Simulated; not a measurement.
# Ga2Na2P4C4, PBE: a self-consistent calculation at fixed positions

Program: an electronic-structure code (development build), plane waves with its own PAW datasets. The cell is a known structure type with other elements put in, then strained and with its atoms displaced. It was generated, and needn't be a real material.

## Input

Lengths are in Å, energies in eV and positions fractional. Keys for the starting density, mixing and convergence are left out.

```yaml
crystal:
  lattice:
    - [-0.005206, 0.047489, 5.476076]
    - [5.65703, -0.014357, -0.005378]
    - [2.815389, 6.165355, -2.686976]
  atoms:
    - { symbol: Ga, position: [0.752676, 0.496415, 0.011958] }
    - { symbol: Ga, position: [0.244419, 0.510651, 0.994705] }
    - { symbol: Na, position: [0.255311, 0.004433, 0.99865] }
    - { symbol: Na, position: [0.749289, 0.987523, 0.00301] }
    - { symbol: P, position: [0.60272, 0.601478, 0.181459] }
    - { symbol: P, position: [0.412792, 0.383678, 0.822774] }
    - { symbol: P, position: [0.911099, 0.796128, 0.819151] }
    - { symbol: P, position: [0.085175, 0.206588, 0.182629] }
    - { symbol: C, position: [0.822924, 0.428826, 0.646183] }
    - { symbol: C, position: [0.170609, 0.583617, 0.343936] }
    - { symbol: C, position: [0.66826, 0.07491, 0.348112] }
    - { symbol: C, position: [0.31308, 0.932185, 0.643087] }
kpoints:
  mp_grid: { grid: [4, 4, 3], shift: [0.0, 0.0, 0.0] }
magnetization:
  spin_polarized: false
scf:
  occupations: { method: fermi_dirac }
  lower_state_search: "off"
hamiltonian:
  pseudopotentials: { kind: paw }
  xc: pbe
basis:
  ecutwfc: 420
```

## Result

- Free energy: -14533.3760 eV per cell, -1211.1147 eV per atom (its zero depends on the PAW datasets)
- Energy extrapolated to zero smearing: -14533.2314 eV per cell
- Valence electrons: 80
- k-points at the start of the run: 26
- Spin: not polarised

Electrons near each atom are the smooth valence density's integral over a sphere (radii in Å: Ga 1.40, Na 1.40, P 1.39, C 1.06). The spheres may overlap, only waves up to 11 Å⁻¹ are summed, and the values aren't ionic charges.

| Atom | Electrons |
|---|---|
| Ga 1 | 13.47 |
| Ga 2 | 13.28 |
| Na 3 | 8.83 |
| Na 4 | 8.88 |
| P 5 | 4.98 |
| P 6 | 4.77 |
| P 7 | 4.81 |
| P 8 | 4.78 |
| C 9 | 2.93 |
| C 10 | 2.95 |
| C 11 | 2.94 |
| C 12 | 2.93 |

Long-wave Fourier components of the smooth valence density, as its integral over the cell times exp(-iG·r), in electrons:

| h k l | d, Å | Re | Im |
|---|---|---|---|
| 0 0 1 | 6.196 | 38.1 | -0.88 |
| 0 1 0 | 5.156 | -10.1 | 0.72 |
| 0 1 1 | 5.136 | -10.3 | 1.34 |
| 1 0 0 | 5.041 | 0.61 | 0.26 |
| 1 0 -1 | 4.976 | -1.38 | 0.18 |
| 1 -1 -1 | 3.938 | 0.15 | -0.26 |
| 1 1 0 | 3.931 | -0.54 | -0.02 |
| 1 -1 0 | 3.348 | -1.07 | -0.96 |
| 0 1 -1 | 3.344 | -5.27 | 0.20 |
| 1 1 1 | 3.333 | -1.23 | 0.35 |
| 0 1 2 | 3.328 | -4.99 | 1.61 |
| 1 0 1 | 3.325 | 1.58 | 0.13 |
| 1 1 -1 | 3.306 | 0.03 | 0.23 |
| 1 -1 -2 | 3.300 | 1.36 | 0.20 |

This state isn't known to be the ground state.
